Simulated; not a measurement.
# CdTlS2Se2CeRb, r2SCAN: a self-consistent calculation at fixed positions

Program: an electronic-structure code (development build), plane waves with its own PAW datasets. The cell is a stack of two films. It was generated, and needn't be a real material.

## Input

Lengths are in Å, energies in eV and positions fractional. Keys for the starting density, mixing and convergence are left out.

```yaml
crystal:
  lattice:
    - [7.847415, -0.172022, -0.07941]
    - [-0.091554, 3.909827, 0.01645]
    - [-0.07549, 0.029383, 7.458259]
  atoms:
    - { symbol: Cd, position: [0.777505, 0.960762, 0.182598] }
    - { symbol: Tl, position: [0.285555, 0.935018, 0.211067] }
    - { symbol: S, position: [0.011601, 0.486233, 0.292482] }
    - { symbol: S, position: [0.540893, 0.457019, 0.054811] }
    - { symbol: Se, position: [0.085659, 0.870438, 0.525076] }
    - { symbol: Se, position: [0.678372, 0.369457, 0.506876] }
    - { symbol: Ce, position: [0.954655, 0.394705, 0.825822] }
    - { symbol: Rb, position: [0.45824, 0.910159, 0.809473] }
kpoints:
  mp_grid: { grid: [3, 5, 3], shift: [0.5, 0.0, 0.5] }
magnetization:
  spin_polarized: false
scf:
  occupations: { method: cold, width: 0.0229 }
  lower_state_search: "off"
hamiltonian:
  pseudopotentials: { kind: paw }
  xc: r2scan
basis:
  ecutwfc: 500
```

## Result

- Free energy: -42364.2649 eV per cell, -5295.5331 eV per atom (its zero depends on the PAW datasets)
- Energy extrapolated to zero smearing: -42364.2648 eV per cell
- Valence electrons: 98
- k-points at the start of the run: 23
- Spin: not polarised

Electrons near each atom are the smooth valence density's integral over a sphere (radii in Å: Cd 1.40, Tl 1.40, S 1.32, Se 1.40, Ce 1.40, Rb 1.40). The spheres may overlap, only waves up to 11 Å⁻¹ are summed, and the values aren't ionic charges.

| Atom | Electrons |
|---|---|
| Cd 1 | 18.57 |
| Tl 2 | 11.22 |
| S 3 | 5.26 |
| S 4 | 5.30 |
| Se 5 | 15.03 |
| Se 6 | 14.85 |
| Ce 7 | 9.18 |
| Rb 8 | 7.59 |

Long-wave Fourier components of the smooth valence density, as its integral over the cell times exp(-iG·r), in electrons:

| h k l | d, Å | Re | Im |
|---|---|---|---|
| 1 0 0 | 7.840 | 9.08 | 14.8 |
| 0 0 1 | 7.457 | -8.42 | -16.0 |
| 1 0 -1 | 5.458 | -15.3 | 1.39 |
| 1 0 1 | 5.350 | -3.44 | -0.06 |
| 2 0 0 | 3.920 | -7.00 | -8.04 |
| 0 1 0 | 3.907 | 15.3 | 4.82 |
| 0 0 2 | 3.728 | -1.08 | -12.6 |
| 1 -1 0 | 3.562 | -11.1 | -13.7 |
| 2 0 -1 | 3.499 | -3.69 | -0.92 |
| 0 1 1 | 3.471 | 10.3 | -13.8 |
| 0 1 -1 | 3.450 | -0.18 | 16.0 |
| 2 0 1 | 3.442 | 4.08 | 47.5 |
| 1 1 0 | 3.435 | 16.7 | -1.58 |
| 1 0 -2 | 3.393 | -6.83 | 2.27 |

This state isn't known to be the ground state.
